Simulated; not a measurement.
# Nb4B8Co4, a composed functional: a self-consistent calculation at fixed positions

Program: an electronic-structure code (development build), plane waves with its own PAW datasets. The cell is a slab in vacuum. It was generated, and needn't be a real material.

## Input

Lengths are in Å, energies in eV and positions fractional. Keys for the starting density, mixing and convergence are left out.

```yaml
crystal:
  lattice:
    - [6.159305, 0.0, 0.0]
    - [0.059949, 3.165583, 0.0]
    - [0.0, 0.0, 23.54193075]
  atoms:
    - { symbol: Nb, position: [0.148784, 0.183626, 0.54112522] }
    - { symbol: Nb, position: [0.355972, 0.705868, 0.36830767] }
    - { symbol: Nb, position: [0.625053, 0.137941, 0.63334053] }
    - { symbol: Nb, position: [0.884476, 0.733283, 0.45108728] }
    - { symbol: B, position: [0.170081, 0.19293, 0.45196208] }
    - { symbol: B, position: [0.359703, 0.725883, 0.60231764] }
    - { symbol: B, position: [0.673049, 0.253152, 0.40004325] }
    - { symbol: B, position: [0.859189, 0.726463, 0.56719354] }
    - { symbol: B, position: [0.264792, 0.113539, 0.6389421] }
    - { symbol: B, position: [0.264792, 0.670368, 0.46320164] }
    - { symbol: B, position: [0.727292, 0.19069, 0.53913925] }
    - { symbol: B, position: [0.751531, 0.853369, 0.3610579] }
    - { symbol: Co, position: [0.996771, 0.236193, 0.36290747] }
    - { symbol: Co, position: [0.516242, 0.766151, 0.53064477] }
    - { symbol: Co, position: [0.482404, 0.189216, 0.4520949] }
    - { symbol: Co, position: [0.001694, 0.662938, 0.62932502] }
kpoints:
  mp_grid: { grid: [3, 6, 1], shift: [0.5, 0.0, 0.0] }
magnetization:
  spin_polarized: false
scf:
  occupations: { method: cold, width: 0.0221 }
  lower_state_search: "off"
hamiltonian:
  pseudopotentials: { kind: paw }
  xc: { exchange: rpw86, correlation: vwn5 }
efield:
  axis: 3
  dipole_correction: true
  amplitude: -0.102
basis:
  ecutwfc: 420
```

## Result

- Free energy: -40576.3133 eV per cell, -2536.0196 eV per atom (its zero depends on the PAW datasets)
- Energy extrapolated to zero smearing: -40576.3126 eV per cell
- Valence electrons: 144
- k-points at the start of the run: 10
- Spin: not polarised

Electrons near each atom are the smooth valence density's integral over a sphere (radii in Å: Nb 1.40, B 1.15, Co 1.39). The spheres may overlap, only waves up to 11 Å⁻¹ are summed, and the values aren't ionic charges.

| Atom | Electrons |
|---|---|
| Nb 1 | 11.65 |
| Nb 2 | 11.30 |
| Nb 3 | 11.41 |
| Nb 4 | 11.57 |
| B 5 | 3.66 |
| B 6 | 3.36 |
| B 7 | 3.66 |
| B 8 | 3.50 |
| B 9 | 3.06 |
| B 10 | 3.52 |
| B 11 | 3.17 |
| B 12 | 3.08 |
| Co 13 | 16.92 |
| Co 14 | 17.54 |
| Co 15 | 17.93 |
| Co 16 | 17.16 |

Long-wave Fourier components of the smooth valence density, as the integral over the cell of the density times exp(-iG·r), in electrons:

| h k l | d, Å | Re | Im |
|---|---|---|---|
| 0 0 1 | 23.542 | -117 | -2.41 |
| 0 0 2 | 11.771 | 54.2 | 3.42 |
| 0 0 3 | 7.847 | 5.58 | -2.90 |
| 1 0 0 | 6.158 | -0.30 | -2.39 |
| 1 0 1 | 5.958 | 1.03 | 1.64 |
| 1 0 -1 | 5.958 | 9.37 | 3.00 |
| 0 0 4 | 5.886 | -30.8 | 2.00 |
| 1 0 2 | 5.457 | -11.7 | -2.59 |
| 1 0 -2 | 5.457 | -20.9 | -1.67 |
| 1 0 3 | 4.845 | 24.7 | 5.07 |
| 1 0 -3 | 4.845 | 25.7 | -1.23 |
| 0 0 5 | 4.708 | 18.1 | -1.93 |
| 1 0 4 | 4.255 | -30.4 | -6.80 |
| 1 0 -4 | 4.255 | -19.1 | 3.29 |

This state isn't known to be the ground state. Spin polarisation was switched off, and a magnetic state may lie much lower.
